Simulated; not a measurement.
# SbS2Mn2F2, r2SCAN: a self-consistent calculation at fixed positions

Program: an electronic-structure code (development build), plane waves with its own PAW datasets. The cell is a crystal's, with a point defect. It was generated, and needn't be a real material.

## Input

Lengths are in Å, energies in eV and positions fractional. Keys for the starting density, mixing and convergence are left out.

```yaml
crystal:
  lattice:
    - [3.994793, 0.034587, 0.051703]
    - [0.034587, 4.106935, -0.020863]
    - [0.113136, -0.045652, 9.167989]
  atoms:
    - { symbol: Sb, position: [0.009264, 0.510488, 0.325239] }
    - { symbol: S, position: [0.543155, 0.000442, 0.139355] }
    - { symbol: S, position: [0.031802, 0.533374, 0.846447] }
    - { symbol: Mn, position: [0.994046, 0.97317, 0.49213] }
    - { symbol: Mn, position: [0.466428, 0.457658, 0.499395] }
    - { symbol: F, position: [0.529985, 0.479141, 0.008632] }
    - { symbol: F, position: [0.034363, 0.013591, 0.007698] }
kpoints:
  mp_grid: { grid: [5, 5, 2], shift: [0.0, 0.0, 0.5] }
magnetization:
  spin_polarized: false
scf:
  occupations: { method: fermi_dirac }
  lower_state_search: "off"
hamiltonian:
  pseudopotentials: { kind: paw }
  xc: r2scan
basis:
  ecutwfc: 500
```

## Result

- Free energy: -17722.6689 eV per cell, -2531.8098 eV per atom (its zero depends on the PAW datasets)
- Energy extrapolated to zero smearing: -17722.3999 eV per cell
- Valence electrons: 71
- k-points at the start of the run: 25
- Spin: not polarised

Electrons near each atom are the smooth valence density's integral over a sphere (radii in Å: Sb 1.40, S 1.32, Mn 1.40, F 0.96). The spheres may overlap, only waves up to 11 Å⁻¹ are summed, and the values aren't ionic charges.

| Atom | Electrons |
|---|---|
| Sb 1 | 13.19 |
| S 2 | 4.70 |
| S 3 | 4.63 |
| Mn 4 | 14.19 |
| Mn 5 | 14.17 |
| F 6 | 6.54 |
| F 7 | 6.54 |

Long-wave Fourier components of the smooth valence density, as its integral over the cell times exp(-iG·r), in electrons:

| h k l | d, Å | Re | Im |
|---|---|---|---|
| 0 0 1 | 9.165 | -14.6 | -13.5 |
| 0 0 2 | 4.583 | 28.6 | 9.50 |
| 0 1 0 | 4.106 | -10.5 | -0.98 |
| 1 0 0 | 3.993 | 11.0 | -2.65 |
| 0 1 -1 | 3.762 | 4.78 | -3.55 |
| 0 1 1 | 3.733 | 4.84 | 3.30 |
| 1 0 1 | 3.696 | -4.46 | -2.15 |
| 1 0 -1 | 3.627 | -5.82 | 6.78 |
| 0 1 -2 | 3.074 | 6.99 | 8.35 |
| 0 0 3 | 3.055 | -5.91 | -3.02 |
| 1 0 2 | 3.049 | -3.90 | 11.2 |
| 0 1 2 | 3.042 | 4.46 | -13.6 |
| 1 0 -2 | 2.974 | -6.75 | -14.2 |
| 1 1 0 | 2.888 | 16.4 | 7.40 |

This state isn't known to be the ground state.
